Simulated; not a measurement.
# Ti2O4, PBEsol: a self-consistent calculation at fixed positions

Program: an electronic-structure code (development build), plane waves with its own PAW datasets. The cell is strained, with displaced atoms. It was generated, and needn't be a real material.

## Input

Lengths are in Å, energies in eV and positions fractional. Keys for the starting density, mixing and convergence are left out.

```yaml
crystal:
  lattice:
    - [-1.82129178, 1.90994035, 4.68919075]
    - [1.82151516, -1.82417865, 4.65519129]
    - [1.82016346, 1.82305033, -4.6551025]
  atoms:
    - { symbol: Ti, position: [0.99361132, 0.9912715, 0.9883234] }
    - { symbol: Ti, position: [0.74374144, 0.25286395, 0.5070562] }
    - { symbol: O, position: [0.18207559, 0.19088865, 0.01533271] }
    - { symbol: O, position: [0.91930704, 0.42468672, 0.48977001] }
    - { symbol: O, position: [0.57717216, 0.06103869, 0.49667945] }
    - { symbol: O, position: [0.81364648, 0.82171525, 0.99155401] }
kpoints:
  mp_grid: { grid: [5, 5, 7], shift: [0.5, 0.0, 0.5] }
magnetization:
  spin_polarized: false
scf:
  occupations: { method: methfessel_paxton, width: 0.0256 }
  lower_state_search: "off"
hamiltonian:
  pseudopotentials: { kind: paw }
  xc: pbesol
basis:
  ecutwfc: 420
```

## Result

- Free energy: -7194.3729 eV per cell, -1199.0621 eV per atom (its zero depends on the PAW datasets)
- Energy extrapolated to zero smearing: -7194.3729 eV per cell
- Valence electrons: 48
- k-points at the start of the run: 88
- Spin: not polarised

Electrons near each atom are the smooth valence density's integral over a sphere (radii in Å: Ti 1.40, O 0.95). The spheres may overlap, only waves up to 11 Å⁻¹ are summed, and the values aren't ionic charges.

| Atom | Electrons |
|---|---|
| Ti 1 | 13.53 |
| Ti 2 | 13.55 |
| O 3 | 5.93 |
| O 4 | 5.94 |
| O 5 | 5.98 |
| O 6 | 5.97 |

Long-wave Fourier components of the smooth valence density, as its integral over the cell times exp(-iG·r), in electrons:

| h k l | d, Å | Re | Im |
|---|---|---|---|
| 1 1 -1 | 4.672 | -0.02 | -0.28 |
| 1 0 0 | 3.488 | 11.6 | 13.0 |
| 0 1 -1 | 3.445 | 12.3 | 11.5 |
| 0 1 0 | 3.393 | 11.7 | -11.6 |
| 1 0 -1 | 3.393 | 12.9 | -12.4 |
| 1 -1 0 | 2.607 | 0.02 | 0.26 |
| 0 0 1 | 2.606 | -0.03 | 0.24 |
| 2 1 -1 | 2.413 | -1.02 | 1.93 |
| 1 2 -2 | 2.370 | -1.12 | 1.63 |
| 1 2 -1 | 2.367 | -1.32 | -0.72 |
| 2 1 -2 | 2.367 | -2.57 | -1.91 |
| 2 2 -2 | 2.336 | 7.96 | 0.96 |
| 2 0 -1 | 2.289 | 2.74 | 0.61 |
| 1 1 0 | 2.288 | 2.05 | 0.55 |

This state isn't known to be the ground state.
